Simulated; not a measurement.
# Pt2Ba2Cu2Se6, r2SCAN: a self-consistent calculation at fixed positions

Program: an electronic-structure code (development build), plane waves with its own PAW datasets. The cell is a known structure type with other elements put in, at an estimated volume. It was generated, and needn't be a real material.

## Input

Lengths are in Å, energies in eV and positions fractional. Keys for the starting density, mixing and convergence are left out.

```yaml
crystal:
  lattice:
    - [3.820556, 0.0, 0.0]
    - [1.910278, -7.753193, 0.0]
    - [0.0, 0.0, -9.999226]
  atoms:
    - { symbol: Pt, position: [0.74457, 0.51086, 0.75] }
    - { symbol: Pt, position: [0.25543, 0.48914, 0.25] }
    - { symbol: Ba, position: [0.0, 0.0, 0.0] }
    - { symbol: Ba, position: [0.0, 0.0, 0.5] }
    - { symbol: Cu, position: [0.46521, 0.06958, 0.75] }
    - { symbol: Cu, position: [0.53479, 0.93042, 0.25] }
    - { symbol: Se, position: [0.38538, 0.22924, 0.9511] }
    - { symbol: Se, position: [0.61462, 0.77076, 0.4511] }
    - { symbol: Se, position: [0.61462, 0.77076, 0.0489] }
    - { symbol: Se, position: [0.38538, 0.22924, 0.5489] }
    - { symbol: Se, position: [0.05833, 0.88334, 0.75] }
    - { symbol: Se, position: [0.94167, 0.11666, 0.25] }
kpoints:
  mp_grid: { grid: [5, 3, 2], shift: [0.0, 0.0, 0.5] }
magnetization:
  spin_polarized: false
scf:
  occupations: { method: fermi_dirac }
  lower_state_search: "off"
hamiltonian:
  pseudopotentials: { kind: paw }
  xc: r2scan
basis:
  ecutwfc: 500
```

## Result

- Free energy: -83123.1675 eV per cell, -6926.9306 eV per atom (its zero depends on the PAW datasets)
- Energy extrapolated to zero smearing: -83122.9077 eV per cell
- Valence electrons: 190
- k-points at the start of the run: 8
- Spin: not polarised

Electrons near each atom are the smooth valence density's integral over a sphere (radii in Å: Pt 1.40, Ba 1.40, Cu 1.40, Se 1.40). The spheres may overlap, only waves up to 11 Å⁻¹ are summed, and the values aren't ionic charges.

| Atom | Electrons |
|---|---|
| Pt 1 | 16.44 |
| Pt 2 | 16.44 |
| Ba 3 | 7.96 |
| Ba 4 | 7.96 |
| Cu 5 | 18.83 |
| Cu 6 | 18.83 |
| Se 7 | 15.10 |
| Se 8 | 15.10 |
| Se 9 | 15.10 |
| Se 10 | 15.10 |
| Se 11 | 15.24 |
| Se 12 | 15.24 |

Long-wave Fourier components of the smooth valence density, as its integral over the cell times exp(-iG·r), in electrons:

| h k l | d, Å | Re | Im |
|---|---|---|---|
| 0 1 0 | 7.753 | 46.3 | 0.00 |
| 0 1 1 | 6.127 | 10.8 | 0.00 |
| 0 1 -1 | 6.127 | -10.8 | 0.00 |
| 0 0 2 | 5.000 | -33.2 | 0.00 |
| 0 1 2 | 4.202 | -4.87 | 0.00 |
| 0 1 -2 | 4.202 | -4.87 | 0.00 |
| 0 2 0 | 3.877 | 11.2 | 0.00 |
| 1 0 0 | 3.710 | -36.0 | 0.00 |
| 1 1 0 | 3.710 | -36.0 | 0.00 |
| 0 2 1 | 3.615 | 7.12 | 0.00 |
| 0 2 -1 | 3.615 | -7.12 | 0.00 |
| 1 0 1 | 3.478 | 0.18 | 0.00 |
| 1 0 -1 | 3.478 | -0.18 | 0.00 |
| 1 1 1 | 3.478 | -0.18 | 0.00 |

This state isn't known to be the ground state.
